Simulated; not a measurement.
# B4Ir4Eu2, PBE +U: a self-consistent calculation at fixed positions

Program: an electronic-structure code (development build), plane waves with its own PAW datasets. The cell is strained, with displaced atoms. It was generated, and needn't be a real material.

## Input

Lengths are in Å, energies in eV and positions fractional. Keys for the starting density, mixing and convergence are left out.

```yaml
crystal:
  lattice:
    - [-0.016986, 4.734329, 2.956344]
    - [-0.034047, -4.7476, 2.976962]
    - [5.632267, 0.01638, -3.011932]
  atoms:
    - { symbol: B, position: [0.670923, 0.806539, 0.246752] }
    - { symbol: B, position: [0.03687, 0.435677, 0.242825] }
    - { symbol: B, position: [0.29536, 0.204897, 0.754165] }
    - { symbol: B, position: [0.95563, 0.560361, 0.768274] }
    - { symbol: Ir, position: [0.748076, 0.494179, 0.997818] }
    - { symbol: Ir, position: [0.011619, 0.7587, 0.499075] }
    - { symbol: Ir, position: [0.240899, 0.49356, 0.018467] }
    - { symbol: Ir, position: [0.985178, 0.241882, 0.496025] }
    - { symbol: Eu, position: [0.389827, 0.116727, 0.252894] }
    - { symbol: Eu, position: [0.621416, 0.853702, 0.736588] }
kpoints:
  mp_grid: { grid: [4, 4, 3], shift: [0.0, 0.0, 0.5] }
magnetization:
  spin_polarized: true
scf:
  occupations: { method: fermi_dirac }
hamiltonian:
  pseudopotentials: { kind: paw }
  xc: pbe
  hubbard:
    projectors: all-electron-ortho-atomic
    sites: [{ species: Eu, l: f, u_eff: 6.55 }]
basis:
  ecutwfc: 420
```

## Result

- Free energy: -65903.0064 eV per cell, -6590.3006 eV per atom (its zero depends on the PAW datasets)
- Energy extrapolated to zero smearing: -65902.9697 eV per cell
- Valence electrons: 114
- k-points at the start of the run: 26
- Spin: collinear
- Total spin moment of the cell: about 14.1 μB

Electrons near each atom are the smooth valence density's integral over a sphere (radii in Å: B 1.15, Ir 1.40, Eu 1.40). The spheres may overlap, only waves up to 11 Å⁻¹ are summed, and the values aren't ionic charges. The spin moments are the program's own, from other spheres that don't overlap.

| Atom | Electrons | Spin moment, μB |
|---|---|---|
| B 1 | 3.00 | -0.01 |
| B 2 | 3.12 | -0.01 |
| B 3 | 3.00 | -0.01 |
| B 4 | 2.92 | -0.01 |
| Ir 5 | 16.29 | -0.01 |
| Ir 6 | 16.19 | -0.02 |
| Ir 7 | 16.39 | -0.01 |
| Ir 8 | 16.27 | -0.01 |
| Eu 9 | 14.93 | 6.82 |
| Eu 10 | 14.90 | 6.87 |

Long-wave Fourier components of the smooth valence density, as its integral over the cell times exp(-iG·r), in electrons:

| h k l | d, Å | Re | Im |
|---|---|---|---|
| 0 0 1 | 5.606 | -1.07 | -1.99 |
| 1 -1 0 | 4.741 | -2.05 | 0.45 |
| 0 1 -1 | 4.624 | -12.4 | -1.11 |
| 1 0 -1 | 4.602 | -8.73 | -1.24 |
| 0 1 0 | 4.569 | -10.4 | 0.51 |
| 1 0 0 | 4.561 | 10.4 | 0.90 |
| 1 -1 1 | 3.626 | -16.2 | 2.40 |
| 1 -1 -1 | 3.614 | 16.1 | -4.17 |
| 0 1 -2 | 3.025 | -32.2 | -2.92 |
| 1 0 -2 | 3.015 | 34.7 | -1.44 |
| 1 0 1 | 2.980 | -30.8 | -0.24 |
| 0 1 1 | 2.979 | -34.5 | -1.70 |
| 1 1 -1 | 2.966 | -4.88 | -0.21 |
| 0 0 2 | 2.803 | 13.4 | -2.34 |

This state isn't known to be the ground state.
